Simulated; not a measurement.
# Os2O4, PBE +U: a self-consistent calculation at fixed positions

Program: an electronic-structure code (development build), plane waves with its own PAW datasets. The cell is a known structure type with other elements put in, at an estimated volume. It was generated, and needn't be a real material.

## Input

Lengths are in Å, energies in eV and positions fractional. Keys for the starting density, mixing and convergence are left out.

```yaml
crystal:
  lattice:
    - [4.73915386, 0.0, 0.0]
    - [0.0, 4.73915386, 0.0]
    - [0.0, 0.0, 3.11529073]
  atoms:
    - { symbol: Os, position: [0.0, 0.0, 0.0], spin: 4.0 }
    - { symbol: Os, position: [0.5, 0.5, 0.5], spin: 4.0 }
    - { symbol: O, position: [0.304, 0.304, 0.0] }
    - { symbol: O, position: [0.696, 0.696, 0.0] }
    - { symbol: O, position: [0.804, 0.196, 0.5] }
    - { symbol: O, position: [0.196, 0.804, 0.5] }
kpoints:
  mp_grid: { grid: [4, 4, 6], shift: [0.5, 0.5, 0.0] }
magnetization:
  spin_polarized: true
scf:
  occupations: { method: fermi_dirac, width: 0.0142 }
hamiltonian:
  pseudopotentials: { kind: paw }
  xc: pbe
  hubbard:
    projectors: all-electron-ortho-atomic
    sites: [{ species: Os, l: d, u_eff: 3.75 }]
basis:
  ecutwfc: 420
```

## Result

- Free energy: -25027.7849 eV per cell, -4171.2975 eV per atom (its zero depends on the PAW datasets)
- Energy extrapolated to zero smearing: -25027.7849 eV per cell
- Valence electrons: 56
- k-points at the start of the run: 48 (the crystal's symmetry wasn't imposed)
- Spin: collinear
- Total spin moment of the cell: about 0.0 μB

Electrons near each atom are the smooth valence density's integral over a sphere (radii in Å: Os 1.40, O 0.95). The spheres may overlap, only waves up to 11 Å⁻¹ are summed, and the values aren't ionic charges. The spin moments are the program's own, from other spheres that don't overlap.

| Atom | Electrons | Spin moment, μB |
|---|---|---|
| Os 1 | 15.02 | -0.98 |
| Os 2 | 15.02 | 0.98 |
| O 3 | 5.74 | 0.03 |
| O 4 | 5.74 | 0.03 |
| O 5 | 5.74 | -0.03 |
| O 6 | 5.74 | -0.03 |

Long-wave Fourier components of the smooth valence density, as its integral over the cell times exp(-iG·r), in electrons:

| h k l | d, Å | Re | Im |
|---|---|---|---|
| 1 1 0 | 3.351 | 21.7 | 0.00 |
| 1 -1 0 | 3.351 | 21.7 | 0.00 |
| 0 1 1 | 2.603 | 9.93 | 0.00 |
| 0 1 -1 | 2.603 | 9.93 | 0.00 |
| 1 0 1 | 2.603 | 9.93 | 0.00 |
| 1 0 -1 | 2.603 | 9.93 | 0.00 |
| 0 2 0 | 2.370 | 2.22 | 0.00 |
| 2 0 0 | 2.370 | 2.22 | 0.00 |
| 1 1 1 | 2.282 | -12.4 | 0.00 |
| 1 1 -1 | 2.282 | -12.4 | 0.00 |
| 1 -1 1 | 2.282 | 12.4 | 0.00 |
| 1 -1 -1 | 2.282 | 12.4 | 0.00 |
| 1 2 0 | 2.119 | 7.88 | 0.00 |
| 1 -2 0 | 2.119 | -7.88 | 0.00 |

This state isn't known to be the ground state.
